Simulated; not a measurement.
# EuCuAl3, LDA: a self-consistent calculation at fixed positions

Program: an electronic-structure code (development build), plane waves with its own PAW datasets. The cell is a known structure type with other elements put in, at an estimated volume. It was generated, and needn't be a real material.

## Input

Lengths are in Å, energies in eV and positions fractional. Keys for the starting density, mixing and convergence are left out.

```yaml
crystal:
  lattice:
    - [0.0, 4.11003834, 0.0]
    - [4.11003834, 0.0, 0.0]
    - [2.05501967, 2.05501967, -5.15808027]
  atoms:
    - { symbol: Eu, position: [0.1352, 0.1352, 0.7296], spin: 7.0 }
    - { symbol: Cu, position: [0.52181, 0.52181, 0.95638], spin: 1.0 }
    - { symbol: Al, position: [0.884, 0.384, 0.232] }
    - { symbol: Al, position: [0.384, 0.884, 0.232] }
    - { symbol: Al, position: [0.75099, 0.75099, 0.49802] }
kpoints:
  mp_grid: { grid: [5, 5, 4], shift: [0.5, 0.5, 0.0] }
magnetization:
  spin_polarized: true
scf:
  occupations: { method: fermi_dirac }
  lower_state_search: "off"
hamiltonian:
  pseudopotentials: { kind: paw }
  xc: lda
basis:
  ecutwfc: 420
```

## Result

- Free energy: -16661.7686 eV per cell, -3332.3537 eV per atom (its zero depends on the PAW datasets)
- Energy extrapolated to zero smearing: -16661.7020 eV per cell
- Valence electrons: 45
- k-points at the start of the run: 33
- Spin: collinear
- Total spin moment of the cell: about 6.8 μB

Electrons near each atom are the smooth valence density's integral over a sphere (radii in Å: Eu 1.40, Cu 1.40, Al 1.40). The spheres may overlap, only waves up to 11 Å⁻¹ are summed, and the values aren't ionic charges. The spin moments are the program's own, from other spheres that don't overlap.

| Atom | Electrons | Spin moment, μB |
|---|---|---|
| Eu 1 | 14.87 | 6.60 |
| Cu 2 | 18.82 | 0.01 |
| Al 3 | 2.36 | 0.00 |
| Al 4 | 2.36 | 0.00 |
| Al 5 | 2.51 | -0.01 |

Long-wave Fourier components of the smooth valence density, as its integral over the cell times exp(-iG·r), in electrons:

| h k l | d, Å | Re | Im |
|---|---|---|---|
| 0 0 1 | 5.158 | 13.4 | 14.7 |
| 0 1 0 | 3.818 | -8.16 | -5.40 |
| 1 0 0 | 3.818 | -8.16 | -5.40 |
| 0 1 1 | 3.818 | -8.16 | 5.41 |
| 1 0 1 | 3.818 | -8.16 | 5.41 |
| 1 -1 0 | 2.906 | 23.2 | 0.00 |
| 1 1 1 | 2.906 | 23.2 | 0.00 |
| 0 1 2 | 2.637 | -19.6 | -0.41 |
| 0 1 -1 | 2.637 | -19.6 | 0.41 |
| 1 0 2 | 2.637 | -19.6 | -0.41 |
| 1 0 -1 | 2.637 | -19.6 | 0.41 |
| 0 0 2 | 2.579 | 3.28 | 4.91 |
| 1 1 0 | 2.532 | 11.6 | -12.0 |
| 1 -1 1 | 2.532 | 11.6 | 12.0 |

This state isn't known to be the ground state.
